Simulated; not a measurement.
# IrBaHg3, revPBE with spin-orbit coupling: a self-consistent calculation at fixed positions

Program: an electronic-structure code (development build), plane waves with its own PAW datasets. The cell is a known structure type with other elements put in, at an estimated volume. It was generated, and needn't be a real material.

## Input

Lengths are in Å, energies in eV and positions fractional. Keys for the starting density, mixing and convergence are left out.

```yaml
crystal:
  lattice:
    - [4.89855575, 0.0, 0.0]
    - [0.0, 4.89855575, 0.0]
    - [0.0, 0.0, 4.89855575]
  atoms:
    - { symbol: Ir, position: [0.0, 0.0, 0.0], spin: 1, spin_axis: [0.0, 0.0, 1.0] }
    - { symbol: Ba, position: [0.5, 0.5, 0.5] }
    - { symbol: Hg, position: [0.5, 0.0, 0.0] }
    - { symbol: Hg, position: [0.0, 0.5, 0.0] }
    - { symbol: Hg, position: [0.0, 0.0, 0.5] }
kpoints:
  mp_grid: { grid: [4, 4, 4], shift: [0.0, 0.0, 0.0] }
magnetization:
  noncollinear: true
  spin_orbit: true
scf:
  occupations: { method: fermi_dirac }
hamiltonian:
  pseudopotentials: { kind: paw_fr }
  xc: revpbe
basis:
  ecutwfc: 420
```

## Result

- Free energy: -59530.3168 eV per cell, -11906.0634 eV per atom (its zero depends on the PAW datasets)
- Energy extrapolated to zero smearing: -59530.2893 eV per cell
- Valence electrons: 87
- k-points at the start of the run: 18
- Spin: spinor wavefunctions, with every site's spin moment under 0.01 μB

Electrons near each atom are the smooth valence density's integral over a sphere (radii in Å: Ir 1.40, Ba 1.40, Hg 1.40). The spheres may overlap, only waves up to 11 Å⁻¹ are summed, and the values aren't ionic charges.

| Atom | Electrons |
|---|---|
| Ir 1 | 16.59 |
| Ba 2 | 7.38 |
| Hg 3 | 18.95 |
| Hg 4 | 18.95 |
| Hg 5 | 18.95 |

Long-wave Fourier components of the smooth valence density, as its integral over the cell times exp(-iG·r), in electrons:

| h k l | d, Å | Re | Im |
|---|---|---|---|
| 0 0 1 | 4.899 | 24.2 | 0.00 |
| 0 1 0 | 4.899 | 24.2 | 0.00 |
| 1 0 0 | 4.899 | 24.2 | 0.00 |
| 0 1 1 | 3.464 | 1.70 | 0.00 |
| 0 1 -1 | 3.464 | 1.70 | 0.00 |
| 1 0 1 | 3.464 | 1.70 | 0.00 |
| 1 0 -1 | 3.464 | 1.70 | 0.00 |
| 1 1 0 | 3.464 | 1.70 | 0.00 |
| 1 -1 0 | 3.464 | 1.70 | 0.00 |
| 1 1 1 | 2.828 | -29.3 | 0.00 |
| 1 1 -1 | 2.828 | -29.3 | 0.00 |
| 1 -1 1 | 2.828 | -29.3 | 0.00 |
| 1 -1 -1 | 2.828 | -29.3 | 0.00 |
| 0 0 2 | 2.449 | 40.4 | 0.00 |

This state isn't known to be the ground state.
